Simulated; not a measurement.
# F6FeSn, BLYP: a self-consistent calculation at fixed positions

Program: an electronic-structure code (development build), plane waves with its own PAW datasets. The cell is strained, with displaced atoms. It was generated, and needn't be a real material.

## Input

Lengths are in Å, energies in eV and positions fractional. Keys for the starting density, mixing and convergence are left out.

```yaml
crystal:
  lattice:
    - [5.072787, 0.085811, 0.167439]
    - [-2.462079, 4.490397, -0.109843]
    - [-2.362685, 1.441363, 4.465526]
  atoms:
    - { symbol: F, position: [0.399786, 0.985349, 0.267919] }
    - { symbol: F, position: [0.994627, 0.176742, 0.255403] }
    - { symbol: F, position: [0.810814, 0.586861, 0.23702] }
    - { symbol: F, position: [0.575125, 0.009292, 0.728576] }
    - { symbol: F, position: [0.000535, 0.782005, 0.770375] }
    - { symbol: F, position: [0.197605, 0.429185, 0.748344] }
    - { symbol: Fe, position: [0.490067, 0.514707, 0.489451] }
    - { symbol: Sn, position: [0.995272, 0.986913, 0.992193] }
kpoints:
  mp_grid: { grid: [4, 4, 4], shift: [0.0, 0.5, 0.0] }
magnetization:
  spin_polarized: false
scf:
  occupations: { method: cold, width: 0.024 }
  lower_state_search: "off"
hamiltonian:
  pseudopotentials: { kind: paw }
  xc: blyp
basis:
  ecutwfc: 420
```

## Result

- Free energy: -15390.6583 eV per cell, -1923.8323 eV per atom (its zero depends on the PAW datasets)
- Energy extrapolated to zero smearing: -15390.6583 eV per cell
- Valence electrons: 72
- k-points at the start of the run: 32
- Spin: not polarised

Electrons near each atom are the smooth valence density's integral over a sphere (radii in Å: F 0.96, Fe 1.40, Sn 1.40). The spheres may overlap, only waves up to 11 Å⁻¹ are summed, and the values aren't ionic charges.

| Atom | Electrons |
|---|---|
| F 1 | 6.71 |
| F 2 | 6.68 |
| F 3 | 6.74 |
| F 4 | 6.68 |
| F 5 | 6.73 |
| F 6 | 6.68 |
| Fe 7 | 14.63 |
| Sn 8 | 13.00 |

Long-wave Fourier components of the smooth valence density, as its integral over the cell times exp(-iG·r), in electrons:

| h k l | d, Å | Re | Im |
|---|---|---|---|
| 0 0 1 | 4.550 | -3.42 | -0.44 |
| 1 0 0 | 4.328 | 3.29 | -1.27 |
| 0 1 0 | 4.318 | 2.58 | 3.31 |
| 1 -1 -1 | 4.077 | 4.65 | -1.65 |
| 1 -1 0 | 3.783 | 16.3 | 0.39 |
| 0 1 1 | 3.752 | 15.2 | 0.31 |
| 1 0 -1 | 3.662 | 18.2 | 1.16 |
| 1 0 1 | 2.786 | 24.5 | 1.75 |
| 0 1 -1 | 2.744 | 20.5 | 1.13 |
| 1 1 0 | 2.634 | 5.36 | 0.79 |
| 1 -1 -2 | 2.608 | 20.3 | -0.68 |
| 1 -2 -1 | 2.556 | 7.58 | 1.56 |
| 2 -1 -1 | 2.531 | 1.31 | -0.05 |
| 1 -1 1 | 2.382 | -6.65 | -4.81 |

This state isn't known to be the ground state.
